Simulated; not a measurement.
# Sr2Mo2O8, a composed functional: a self-consistent calculation at fixed positions

Program: an electronic-structure code (development build), plane waves with its own PAW datasets. The cell is a known structure type with other elements put in, at an estimated volume. It was generated, and needn't be a real material.

## Input

Lengths are in Å, energies in eV and positions fractional. Keys for the starting density, mixing and convergence are left out.

```yaml
crystal:
  lattice:
    - [0.0, 5.42985259, 0.0]
    - [5.42985259, 0.0, 0.0]
    - [2.7149263, 2.7149263, -6.23661742]
  atoms:
    - { symbol: Sr, position: [0.875, 0.625, 0.75] }
    - { symbol: Sr, position: [0.125, 0.375, 0.25] }
    - { symbol: Mo, position: [0.375, 0.125, 0.75] }
    - { symbol: Mo, position: [0.625, 0.875, 0.25] }
    - { symbol: O, position: [0.18532, 0.27827, 0.90008] }
    - { symbol: O, position: [0.77827, 0.9146, 0.40008] }
    - { symbol: O, position: [0.4146, 0.82165, 0.90008] }
    - { symbol: O, position: [0.32165, 0.68532, 0.40008] }
    - { symbol: O, position: [0.81468, 0.72173, 0.09992] }
    - { symbol: O, position: [0.22173, 0.0854, 0.59992] }
    - { symbol: O, position: [0.5854, 0.17835, 0.09992] }
    - { symbol: O, position: [0.67835, 0.31468, 0.59992] }
kpoints:
  mp_grid: { grid: [4, 4, 3], shift: [0.0, 0.0, 0.5] }
magnetization:
  spin_polarized: false
scf:
  occupations: { method: fermi_dirac, width: 0.0778 }
  lower_state_search: "off"
hamiltonian:
  pseudopotentials: { kind: paw }
  xc: { exchange: { slater: 0.78, b88: 0.22 }, correlation: lda }
basis:
  ecutwfc: 420
```

## Result

- Free energy: -21208.1599 eV per cell, -1767.3467 eV per atom (its zero depends on the PAW datasets)
- Energy extrapolated to zero smearing: -21208.1599 eV per cell
- Valence electrons: 96
- k-points at the start of the run: 26
- Spin: not polarised

Electrons near each atom are the smooth valence density's integral over a sphere (radii in Å: Sr 1.40, Mo 1.40, O 0.95). The spheres may overlap, only waves up to 11 Å⁻¹ are summed, and the values aren't ionic charges.

| Atom | Electrons |
|---|---|
| Sr 1 | 7.95 |
| Sr 2 | 7.95 |
| Mo 3 | 15.78 |
| Mo 4 | 15.78 |
| O 5 | 5.85 |
| O 6 | 5.85 |
| O 7 | 5.85 |
| O 8 | 5.85 |
| O 9 | 5.85 |
| O 10 | 5.85 |
| O 11 | 5.85 |
| O 12 | 5.85 |

Long-wave Fourier components of the smooth valence density, as its integral over the cell times exp(-iG·r), in electrons:

| h k l | d, Å | Re | Im |
|---|---|---|---|
| 0 1 0 | 4.979 | 13.1 | 0.00 |
| 0 1 1 | 4.979 | 13.1 | 0.00 |
| 1 0 0 | 4.979 | -13.1 | 0.00 |
| 1 0 1 | 4.979 | 13.1 | 0.00 |
| 0 1 2 | 3.301 | -14.5 | 0.00 |
| 0 1 -1 | 3.301 | -14.5 | 0.00 |
| 1 0 2 | 3.301 | 14.5 | 0.00 |
| 1 0 -1 | 3.301 | -14.5 | 0.00 |
| 1 1 0 | 3.270 | -28.7 | 0.00 |
| 1 1 2 | 3.270 | 28.7 | 0.00 |
| 1 -1 1 | 3.270 | 28.7 | 0.00 |
| 1 -1 -1 | 3.270 | -28.7 | 0.00 |
| 0 0 2 | 3.118 | -13.8 | 0.00 |
| 0 2 1 | 2.715 | 7.82 | 0.00 |

This state isn't known to be the ground state.
